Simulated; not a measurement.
# CoZr2As3, r2SCAN: a self-consistent calculation at fixed positions

Program: an electronic-structure code (development build), plane waves with its own PAW datasets. The cell is a known structure type with other elements put in, at an estimated volume. It was generated, and needn't be a real material.

## Input

Lengths are in Å, energies in eV and positions fractional. Keys for the starting density, mixing and convergence are left out.

```yaml
crystal:
  lattice:
    - [3.685329, 0.0, 0.0]
    - [0.0, 3.685329, 0.0]
    - [0.0, 0.0, 8.134117]
  atoms:
    - { symbol: Co, position: [0.0, 0.0, 0.0] }
    - { symbol: Zr, position: [0.0, 0.5, 0.7365] }
    - { symbol: Zr, position: [0.5, 0.0, 0.2635] }
    - { symbol: As, position: [0.5, 0.5, 0.0] }
    - { symbol: As, position: [0.0, 0.5, 0.3835] }
    - { symbol: As, position: [0.5, 0.0, 0.6165] }
kpoints:
  mp_grid: { grid: [5, 5, 3], shift: [0.5, 0.5, 0.5] }
magnetization:
  spin_polarized: false
scf:
  occupations: { method: fermi_dirac }
  lower_state_search: "off"
hamiltonian:
  pseudopotentials: { kind: paw }
  xc: r2scan
basis:
  ecutwfc: 500
```

## Result

- Free energy: -28119.4458 eV per cell, -4686.5743 eV per atom (its zero depends on the PAW datasets)
- Energy extrapolated to zero smearing: -28119.3824 eV per cell
- Valence electrons: 86
- k-points at the start of the run: 12
- Spin: not polarised

Electrons near each atom are the smooth valence density's integral over a sphere (radii in Å: Co 1.39, Zr 1.40, As 1.40). The spheres may overlap, only waves up to 11 Å⁻¹ are summed, and the values aren't ionic charges.

| Atom | Electrons |
|---|---|
| Co 1 | 16.62 |
| Zr 2 | 9.99 |
| Zr 3 | 9.99 |
| As 4 | 14.32 |
| As 5 | 14.23 |
| As 6 | 14.23 |

Long-wave Fourier components of the smooth valence density, as its integral over the cell times exp(-iG·r), in electrons:

| h k l | d, Å | Re | Im |
|---|---|---|---|
| 0 0 1 | 8.134 | 7.51 | 0.00 |
| 0 0 2 | 4.067 | 13.1 | 0.00 |
| 0 1 0 | 3.685 | 2.48 | 0.00 |
| 1 0 0 | 3.685 | 2.48 | 0.00 |
| 0 1 1 | 3.357 | 2.52 | 1.27 |
| 0 1 -1 | 3.357 | 2.52 | -1.27 |
| 1 0 1 | 3.357 | 2.52 | -1.27 |
| 1 0 -1 | 3.357 | 2.52 | 1.27 |
| 0 1 2 | 2.731 | 2.56 | -17.1 |
| 0 1 -2 | 2.731 | 2.56 | 17.1 |
| 1 0 2 | 2.731 | 2.56 | 17.1 |
| 1 0 -2 | 2.731 | 2.56 | -17.1 |
| 0 0 3 | 2.711 | 35.0 | 0.00 |
| 1 1 0 | 2.606 | -7.15 | 0.00 |

This state isn't known to be the ground state.
